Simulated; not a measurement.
# GeS, a composed functional: a self-consistent calculation at fixed positions

Program: an electronic-structure code (development build), plane waves with its own PAW datasets. The cell is a known structure type with other elements put in, at an estimated volume, with no exact symmetry. It was generated, and needn't be a real material.

## Input

Lengths are in Å, energies in eV and positions fractional. Keys for the starting density, mixing and convergence are left out.

```yaml
crystal:
  lattice:
    - [-0.03648335, 2.69297518, 2.50972844]
    - [2.783555, -0.11127945, 2.58452454]
    - [2.73259276, 2.71680904, -0.06031721]
  atoms:
    - { symbol: Ge, position: [0.965383, 0.047037, 0.011335] }
    - { symbol: S, position: [0.479702, 0.480327, 0.4804] }
kpoints:
  mp_grid: { grid: [6, 6, 6], shift: [0.5, 0.0, 0.0] }
magnetization:
  spin_polarized: false
scf:
  occupations: { method: fermi_dirac }
  lower_state_search: "off"
hamiltonian:
  pseudopotentials: { kind: paw }
  xc: { exchange: pbe, correlation: lyp }
basis:
  ecutwfc: 420
```

## Result

- Free energy: -5198.4784 eV per cell, -2599.2392 eV per atom (its zero depends on the PAW datasets)
- Energy extrapolated to zero smearing: -5198.4776 eV per cell
- Valence electrons: 20
- k-points at the start of the run: 108
- Spin: not polarised

Electrons near each atom are the smooth valence density's integral over a sphere (radii in Å: Ge 1.40, S 1.32). The spheres may overlap, only waves up to 11 Å⁻¹ are summed, and the values aren't ionic charges.

| Atom | Electrons |
|---|---|
| Ge 1 | 12.68 |
| S 2 | 5.36 |

Long-wave Fourier components of the smooth valence density, as its integral over the cell times exp(-iG·r), in electrons:

| h k l | d, Å | Re | Im |
|---|---|---|---|
| 0 1 0 | 3.208 | 6.61 | -3.24 |
| 0 0 1 | 3.133 | 6.99 | -1.05 |
| 1 0 0 | 3.088 | 6.77 | 1.75 |
| 1 1 1 | 3.038 | 7.07 | -2.40 |
| 0 1 1 | 2.775 | 10.8 | -2.68 |
| 1 0 1 | 2.757 | 11.3 | 1.90 |
| 1 1 0 | 2.575 | 10.6 | -0.15 |
| 1 -1 0 | 1.987 | 7.14 | 3.56 |
| 0 1 -1 | 1.931 | 7.60 | -1.56 |
| 1 1 2 | 1.926 | 7.52 | -1.22 |
| 1 2 1 | 1.892 | 6.81 | -2.68 |
| 1 0 -1 | 1.884 | 7.25 | 1.98 |
| 2 1 1 | 1.836 | 7.21 | 0.71 |
| 1 -1 1 | 1.692 | 5.50 | 2.74 |

This state isn't known to be the ground state.
